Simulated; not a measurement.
# Na4Br4, r2SCAN: a self-consistent calculation at fixed positions

Program: an electronic-structure code (development build), plane waves with its own PAW datasets. The cell is disordered. It was generated, and needn't be a real material.

## Input

Lengths are in Å, energies in eV and positions fractional. Keys for the starting density, mixing and convergence are left out.

```yaml
crystal:
  lattice:
    - [6.214337, 0.098729, -0.57834]
    - [-0.765959, 6.171981, -0.880267]
    - [0.407698, 0.845493, 5.75228]
  atoms:
    - { symbol: Na, position: [0.081033, 0.503508, 0.040299] }
    - { symbol: Na, position: [0.117485, 0.227183, 0.568119] }
    - { symbol: Na, position: [0.21693, 0.013584, 0.077145] }
    - { symbol: Na, position: [0.598515, 0.325628, 0.826572] }
    - { symbol: Br, position: [0.905565, 0.769278, 0.406336] }
    - { symbol: Br, position: [0.539042, 0.694154, 0.147064] }
    - { symbol: Br, position: [0.792138, 0.899388, 0.823431] }
    - { symbol: Br, position: [0.704335, 0.332665, 0.331422] }
kpoints:
  mp_grid: { grid: [3, 3, 3], shift: [0.0, 0.5, 0.5] }
magnetization:
  spin_polarized: false
scf:
  occupations: { method: fermi_dirac }
  lower_state_search: "off"
hamiltonian:
  pseudopotentials: { kind: paw }
  xc: r2scan
basis:
  ecutwfc: 500
```

## Result

- Free energy: -17130.1516 eV per cell, -2141.2690 eV per atom (its zero depends on the PAW datasets)
- Energy extrapolated to zero smearing: -17130.0850 eV per cell
- Valence electrons: 64
- k-points at the start of the run: 14
- Spin: not polarised

Electrons near each atom are the smooth valence density's integral over a sphere (radii in Å: Na 1.40, Br 1.40). The spheres may overlap, only waves up to 11 Å⁻¹ are summed, and the values aren't ionic charges.

| Atom | Electrons |
|---|---|
| Na 1 | 8.22 |
| Na 2 | 8.19 |
| Na 3 | 8.21 |
| Na 4 | 8.20 |
| Br 5 | 6.16 |
| Br 6 | 6.14 |
| Br 7 | 6.11 |
| Br 8 | 6.14 |

Long-wave Fourier components of the smooth valence density, as the integral over the cell of the density times exp(-iG·r), in electrons:

| h k l | d, Å | Re | Im |
|---|---|---|---|
| 0 1 0 | 6.254 | -1.95 | -5.94 |
| 1 0 0 | 6.214 | 7.17 | 3.28 |
| 0 0 1 | 5.827 | 9.63 | -3.01 |
| 1 -1 0 | 4.628 | 6.46 | -6.40 |
| 1 0 -1 | 4.294 | -1.08 | -3.37 |
| 0 1 -1 | 4.277 | -10.6 | 3.05 |
| 0 1 1 | 4.250 | 6.87 | 7.28 |
| 1 1 0 | 4.216 | -1.36 | -3.41 |
| 1 0 1 | 4.209 | -8.76 | -6.92 |
| 1 -1 -1 | 3.643 | -5.94 | -7.33 |
| 1 -1 1 | 3.606 | -9.37 | 0.76 |
| 1 1 -1 | 3.445 | 8.14 | -0.16 |
| 1 1 1 | 3.388 | -6.67 | 2.55 |
| 0 2 0 | 3.127 | -2.99 | 6.39 |

This state isn't known to be the ground state.
